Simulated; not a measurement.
# Ir6As4Yb, LDA: a self-consistent calculation at fixed positions

Program: an electronic-structure code (development build), plane waves with its own PAW datasets. The cell is a known structure type with other elements put in, then strained and with its atoms displaced. It was generated, and needn't be a real material.

## Input

Lengths are in Å, energies in eV and positions fractional. Keys for the starting density, mixing and convergence are left out.

```yaml
crystal:
  lattice:
    - [7.413874, 0.000856, 0.001951]
    - [-3.706196, 6.421882, -0.00029]
    - [0.001016, 0.000412, 3.864644]
  atoms:
    - { symbol: Ir, position: [0.21778, 0.805246, 0.475828] }
    - { symbol: Ir, position: [0.61461, 0.829745, 0.516109] }
    - { symbol: Ir, position: [0.194037, 0.377872, 0.46028] }
    - { symbol: As, position: [0.794448, 0.178611, 0.484305] }
    - { symbol: As, position: [0.375623, 0.163173, 0.499485] }
    - { symbol: As, position: [0.786994, 0.634866, 0.487859] }
    - { symbol: As, position: [0.314544, 0.65465, 0.011455] }
    - { symbol: Yb, position: [0.015047, 0.020953, 0.94775] }
    - { symbol: Ir, position: [0.487025, 0.467746, 0.949998] }
    - { symbol: Ir, position: [0.931595, 0.474026, 0.979117] }
    - { symbol: Ir, position: [0.524763, 0.084257, 0.981436] }
kpoints:
  mp_grid: { grid: [3, 3, 5], shift: [0.0, 0.0, 0.5] }
magnetization:
  spin_polarized: false
scf:
  occupations: { method: fermi_dirac }
  lower_state_search: "off"
hamiltonian:
  pseudopotentials: { kind: paw }
  xc: lda
basis:
  ecutwfc: 420
```

## Result

- Free energy: -102636.8890 eV per cell, -9330.6263 eV per atom (its zero depends on the PAW datasets)
- Energy extrapolated to zero smearing: -102636.7460 eV per cell
- Valence electrons: 186
- k-points at the start of the run: 23
- Spin: not polarised

Electrons near each atom are the smooth valence density's integral over a sphere (radii in Å: Ir 1.40, As 1.40, Yb 1.40). The spheres may overlap, only waves up to 11 Å⁻¹ are summed, and the values aren't ionic charges.

| Atom | Electrons |
|---|---|
| Ir 1 | 16.15 |
| Ir 2 | 16.22 |
| Ir 3 | 16.10 |
| As 4 | 14.56 |
| As 5 | 14.70 |
| As 6 | 14.24 |
| As 7 | 14.79 |
| Yb 8 | 22.11 |
| Ir 9 | 16.08 |
| Ir 10 | 15.87 |
| Ir 11 | 16.10 |

Long-wave Fourier components of the smooth valence density, as its integral over the cell times exp(-iG·r), in electrons:

| h k l | d, Å | Re | Im |
|---|---|---|---|
| 0 1 0 | 6.422 | 2.78 | -1.50 |
| 1 0 0 | 6.422 | -5.68 | -9.34 |
| 1 -1 0 | 6.420 | -1.66 | 6.31 |
| 0 0 1 | 3.865 | -5.55 | 6.31 |
| 1 1 0 | 3.708 | 1.32 | 0.95 |
| 1 -2 0 | 3.707 | 2.81 | -1.90 |
| 2 -1 0 | 3.707 | 5.50 | 1.20 |
| 1 0 1 | 3.312 | 1.64 | -5.70 |
| 0 1 1 | 3.312 | -4.36 | 0.06 |
| 1 -1 1 | 3.312 | 4.55 | 6.59 |
| 0 1 -1 | 3.311 | -6.86 | -8.63 |
| 1 -1 -1 | 3.311 | 0.16 | -8.74 |
| 1 0 -1 | 3.310 | 9.25 | -5.73 |
| 0 2 0 | 3.211 | 11.5 | -17.2 |

This state isn't known to be the ground state.
